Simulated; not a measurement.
# Cs2Bi2F8, a composed functional: a self-consistent calculation at fixed positions

Program: an electronic-structure code (development build), plane waves with its own PAW datasets. The cell is a known structure type with other elements put in, at an estimated volume. It was generated, and needn't be a real material.

## Input

Lengths are in Å, energies in eV and positions fractional. Keys for the starting density, mixing and convergence are left out.

```yaml
crystal:
  lattice:
    - [0.0, 6.896596, 0.0]
    - [5.594786, 0.0, 0.0]
    - [2.797393, 3.448298, -6.22573]
  atoms:
    - { symbol: Cs, position: [0.21714, 0.21714, 0.56572] }
    - { symbol: Cs, position: [0.78286, 0.78286, 0.43428] }
    - { symbol: Bi, position: [0.5, 0.0, 0.0] }
    - { symbol: Bi, position: [0.0, 0.5, 0.0] }
    - { symbol: F, position: [0.34482, 0.84482, 0.31036] }
    - { symbol: F, position: [0.65518, 0.15518, 0.68964] }
    - { symbol: F, position: [0.30439, 0.611, 0.778] }
    - { symbol: F, position: [0.91761, 0.611, 0.778] }
    - { symbol: F, position: [0.69561, 0.389, 0.222] }
    - { symbol: F, position: [0.08239, 0.389, 0.222] }
    - { symbol: F, position: [0.7777, 0.0, 0.0] }
    - { symbol: F, position: [0.2223, 0.0, 0.0] }
kpoints:
  mp_grid: { grid: [3, 4, 3], shift: [0.0, 0.0, 0.0] }
magnetization:
  spin_polarized: false
scf:
  occupations: { method: gaussian, width: 0.1304 }
  lower_state_search: "off"
hamiltonian:
  pseudopotentials: { kind: paw }
  xc: { exchange: b88, correlation: vwn5 }
basis:
  ecutwfc: 420
```

## Result

- Free energy: -43149.7087 eV per cell, -3595.8091 eV per atom (its zero depends on the PAW datasets)
- Energy extrapolated to zero smearing: -43149.7087 eV per cell
- Valence electrons: 104
- k-points at the start of the run: 14
- Spin: not polarised

Electrons near each atom are the smooth valence density's integral over a sphere (radii in Å: Cs 1.40, Bi 1.40, F 0.96). The spheres may overlap, only waves up to 11 Å⁻¹ are summed, and the values aren't ionic charges.

| Atom | Electrons |
|---|---|
| Cs 1 | 6.72 |
| Cs 2 | 6.72 |
| Bi 3 | 13.55 |
| Bi 4 | 13.59 |
| F 5 | 6.80 |
| F 6 | 6.80 |
| F 7 | 6.82 |
| F 8 | 6.82 |
| F 9 | 6.82 |
| F 10 | 6.82 |
| F 11 | 6.82 |
| F 12 | 6.82 |

Long-wave Fourier components of the smooth valence density, as its integral over the cell times exp(-iG·r), in electrons:

| h k l | d, Å | Re | Im |
|---|---|---|---|
| 0 0 1 | 6.226 | 25.4 | 0.00 |
| 1 0 0 | 6.033 | 4.71 | 0.00 |
| 1 0 1 | 6.033 | 4.71 | 0.00 |
| 0 1 0 | 5.103 | 2.75 | 0.00 |
| 0 1 1 | 5.103 | 2.75 | 0.00 |
| 1 1 1 | 4.345 | -30.1 | 0.00 |
| 1 -1 0 | 4.345 | -30.1 | 0.00 |
| 1 1 0 | 3.563 | -20.6 | 0.00 |
| 1 1 2 | 3.563 | -20.6 | 0.00 |
| 1 -1 1 | 3.563 | -20.6 | 0.00 |
| 1 -1 -1 | 3.563 | -20.6 | 0.00 |
| 1 0 2 | 3.556 | 4.95 | 0.00 |
| 1 0 -1 | 3.556 | 4.95 | 0.00 |
| 2 0 1 | 3.448 | 8.22 | 0.00 |

This state isn't known to be the ground state.
